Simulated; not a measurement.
# F8Mn4, PBE: a self-consistent calculation at fixed positions

Program: an electronic-structure code (development build), plane waves with its own PAW datasets. The cell matches entry 1528224 of the Crystallography Open Database, at 1.014 times its volume per atom.

## Input

Lengths are in Å, energies in eV and positions fractional. Keys for the starting density, mixing and convergence are left out.

```yaml
crystal:
  lattice:
    - [5.145189, 0.0, 0.0]
    - [0.0, 5.145189, 0.0]
    - [0.0, 0.0, 5.279795]
  atoms:
    - { symbol: F, position: [0.199, 0.199, 0.622] }
    - { symbol: F, position: [0.199, 0.801, 0.378] }
    - { symbol: F, position: [0.801, 0.801, 0.622] }
    - { symbol: F, position: [0.801, 0.199, 0.378] }
    - { symbol: Mn, position: [0.0, 0.0, 0.0] }
    - { symbol: Mn, position: [0.5, 0.0, 0.5] }
    - { symbol: Mn, position: [0.0, 0.5, 0.5] }
    - { symbol: Mn, position: [0.5, 0.5, 0.0] }
    - { symbol: F, position: [0.295, 0.295, 0.28] }
    - { symbol: F, position: [0.295, 0.705, 0.72] }
    - { symbol: F, position: [0.705, 0.705, 0.28] }
    - { symbol: F, position: [0.705, 0.295, 0.72] }
kpoints:
  mp_grid: { grid: [4, 4, 4], shift: [0.5, 0.5, 0.5] }
magnetization:
  spin_polarized: false
scf:
  occupations: { method: fermi_dirac }
  lower_state_search: "off"
hamiltonian:
  pseudopotentials: { kind: paw }
  xc: pbe
basis:
  ecutwfc: 420
```

## Result

- Free energy: -22048.7849 eV per cell, -1837.3987 eV per atom (its zero depends on the PAW datasets)
- Energy extrapolated to zero smearing: -22048.2925 eV per cell
- Valence electrons: 116
- k-points at the start of the run: 6
- Spin: not polarised

Electrons near each atom are the smooth valence density's integral over a sphere (radii in Å: F 0.96, Mn 1.40). The spheres may overlap, only waves up to 11 Å⁻¹ are summed, and the values aren't ionic charges.

| Atom | Electrons |
|---|---|
| F 1 | 6.74 |
| F 2 | 6.74 |
| F 3 | 6.74 |
| F 4 | 6.74 |
| Mn 5 | 13.65 |
| Mn 6 | 14.81 |
| Mn 7 | 14.81 |
| Mn 8 | 14.07 |
| F 9 | 6.69 |
| F 10 | 6.69 |
| F 11 | 6.69 |
| F 12 | 6.69 |

Long-wave Fourier components of the smooth valence density, as the integral over the cell of the density times exp(-iG·r), in electrons:

| h k l | d, Å | Re | Im |
|---|---|---|---|
| 0 0 1 | 5.280 | -23.4 | 0.00 |
| 0 1 0 | 5.145 | 0.93 | 0.00 |
| 1 0 0 | 5.145 | 0.93 | 0.00 |
| 0 1 1 | 3.685 | -4.14 | 0.00 |
| 0 1 -1 | 3.685 | -4.14 | 0.00 |
| 1 0 1 | 3.685 | -4.14 | 0.00 |
| 1 0 -1 | 3.685 | -4.14 | 0.00 |
| 1 1 0 | 3.638 | 4.22 | 0.00 |
| 1 -1 0 | 3.638 | 4.22 | 0.00 |
| 1 1 1 | 2.996 | 39.3 | 6.07 |
| 1 1 -1 | 2.996 | 39.3 | -6.07 |
| 1 -1 1 | 2.996 | 39.3 | -6.07 |
| 1 -1 -1 | 2.996 | 39.3 | 6.07 |
| 0 0 2 | 2.640 | 20.1 | 0.00 |

This state isn't known to be the ground state. Spin polarisation was switched off, and a magnetic state may lie much lower.
